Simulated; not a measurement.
# Se4Hg4, a composed functional: a self-consistent calculation at fixed positions

Program: an electronic-structure code (development build), plane waves with its own PAW datasets. The cell is disordered. It was generated, and needn't be a real material.

## Input

Lengths are in Å, energies in eV and positions fractional. Keys for the starting density, mixing and convergence are left out.

```yaml
crystal:
  lattice:
    - [6.471256, -0.02678, 0.390153]
    - [1.278407, 5.866897, 0.054388]
    - [-0.573831, -1.511113, 6.635397]
  atoms:
    - { symbol: Se, position: [0.298098, 0.737718, 0.036838] }
    - { symbol: Se, position: [0.787901, 0.199034, 0.5871] }
    - { symbol: Se, position: [0.040081, 0.684651, 0.471692] }
    - { symbol: Se, position: [0.854058, 0.013502, 0.975662] }
    - { symbol: Hg, position: [0.790228, 0.551286, 0.068846] }
    - { symbol: Hg, position: [0.225763, 0.232378, 0.808872] }
    - { symbol: Hg, position: [0.448183, 0.317551, 0.259661] }
    - { symbol: Hg, position: [0.573994, 0.741637, 0.653056] }
kpoints:
  mp_grid: { grid: [3, 3, 3], shift: [0.0, 0.0, 0.0] }
magnetization:
  spin_polarized: false
scf:
  occupations: { method: tetrahedron }
  lower_state_search: "off"
hamiltonian:
  pseudopotentials: { kind: paw }
  xc: { exchange: { slater: 0.63, b88: 0.37 }, correlation: pbe }
basis:
  ecutwfc: 420
```

## Result

- Free energy: -75919.3728 eV per cell, -9489.9216 eV per atom (its zero depends on the PAW datasets)
- Valence electrons: 144
- k-points at the start of the run: 14
- Spin: not polarised

Electrons near each atom are the smooth valence density's integral over a sphere (radii in Å: Se 1.40, Hg 1.40). The spheres may overlap, only waves up to 11 Å⁻¹ are summed, and the values aren't ionic charges.

| Atom | Electrons |
|---|---|
| Se 1 | 14.55 |
| Se 2 | 14.53 |
| Se 3 | 14.52 |
| Se 4 | 14.57 |
| Hg 5 | 18.36 |
| Hg 6 | 18.37 |
| Hg 7 | 18.38 |
| Hg 8 | 18.36 |

Long-wave Fourier components of the smooth valence density, as its integral over the cell times exp(-iG·r), in electrons:

| h k l | d, Å | Re | Im |
|---|---|---|---|
| 0 0 1 | 6.652 | 13.2 | 9.89 |
| 1 0 0 | 6.338 | -3.64 | 9.98 |
| 0 1 0 | 5.721 | -10.7 | 2.26 |
| 0 1 -1 | 4.920 | 0.25 | -18.7 |
| 1 1 0 | 4.772 | 3.86 | 4.66 |
| 1 0 1 | 4.644 | 0.95 | 0.35 |
| 1 0 -1 | 4.535 | 3.88 | -10.5 |
| 1 1 -1 | 4.233 | -22.7 | -1.31 |
| 0 1 1 | 3.923 | 2.66 | 19.1 |
| 1 -1 0 | 3.864 | 10.2 | -0.32 |
| 1 -1 1 | 3.613 | -19.6 | 7.61 |
| 1 1 1 | 3.598 | 25.0 | -22.4 |
| 0 0 2 | 3.326 | 17.8 | -20.0 |
| 0 1 -2 | 3.206 | -14.2 | 24.0 |

This state isn't known to be the ground state.
